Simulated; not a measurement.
# La2PtAu3S4, r2SCAN: a self-consistent calculation at fixed positions

Program: an electronic-structure code (development build), plane waves with its own PAW datasets. The cell is a crystal's, with a point defect. It was generated, and needn't be a real material.

## Input

Lengths are in Å, energies in eV and positions fractional. Keys for the starting density, mixing and convergence are left out.

```yaml
crystal:
  lattice:
    - [0.005496, 6.366596, 0.035975]
    - [6.352842, 0.005496, -0.030281]
    - [3.209468, 3.150049, -6.190812]
  atoms:
    - { symbol: La, position: [0.327817, 0.650476, 0.753984] }
    - { symbol: La, position: [0.590803, 0.372251, 0.25124] }
    - { symbol: Pt, position: [0.992491, 0.520974, 0.505511] }
    - { symbol: Au, position: [0.493987, 0.06283, 0.995678] }
    - { symbol: Au, position: [0.995295, 0.982182, 0.470472] }
    - { symbol: Au, position: [0.994881, 0.988478, 0.048603] }
    - { symbol: S, position: [0.12128, 0.391865, 0.237725] }
    - { symbol: S, position: [0.368278, 0.16281, 0.735807] }
    - { symbol: S, position: [0.869326, 0.590783, 0.809334] }
    - { symbol: S, position: [0.622484, 0.838622, 0.27981] }
kpoints:
  mp_grid: { grid: [3, 3, 3], shift: [0.5, 0.5, 0.5] }
magnetization:
  spin_polarized: false
scf:
  occupations: { method: cold, width: 0.0867 }
  lower_state_search: "off"
hamiltonian:
  pseudopotentials: { kind: paw }
  xc: r2scan
basis:
  ecutwfc: 500
```

## Result

- Free energy: -68189.1339 eV per cell, -6818.9134 eV per atom (its zero depends on the PAW datasets)
- Energy extrapolated to zero smearing: -68189.1318 eV per cell
- Valence electrons: 121
- k-points at the start of the run: 14
- Spin: not polarised

Electrons near each atom are the smooth valence density's integral over a sphere (radii in Å: La 1.40, Pt 1.40, Au 1.40, S 1.32). The spheres may overlap, only waves up to 11 Å⁻¹ are summed, and the values aren't ionic charges.

| Atom | Electrons |
|---|---|
| La 1 | 8.08 |
| La 2 | 8.08 |
| Pt 3 | 16.95 |
| Au 4 | 17.87 |
| Au 5 | 17.84 |
| Au 6 | 17.99 |
| S 7 | 5.47 |
| S 8 | 5.50 |
| S 9 | 5.48 |
| S 10 | 5.53 |

Long-wave Fourier components of the smooth valence density, as its integral over the cell times exp(-iG·r), in electrons:

| h k l | d, Å | Re | Im |
|---|---|---|---|
| 0 0 1 | 6.193 | 1.38 | -7.38 |
| 1 0 0 | 5.689 | 21.9 | -1.56 |
| 0 1 1 | 5.675 | 19.2 | -15.8 |
| 1 0 1 | 5.636 | -18.6 | -5.94 |
| 0 1 0 | 5.630 | 19.7 | -1.00 |
| 1 1 1 | 4.501 | -0.16 | -4.52 |
| 1 -1 0 | 4.493 | 1.54 | -11.2 |
| 1 -1 -1 | 3.663 | -3.84 | 6.60 |
| 1 1 0 | 3.643 | -1.59 | 10.4 |
| 1 1 2 | 3.639 | 1.05 | 2.56 |
| 1 -1 1 | 3.611 | 2.33 | -14.6 |
| 1 0 -1 | 3.482 | -31.4 | 3.98 |
| 0 1 2 | 3.477 | 27.3 | -3.46 |
| 0 1 -1 | 3.447 | 26.9 | -0.98 |

This state isn't known to be the ground state.
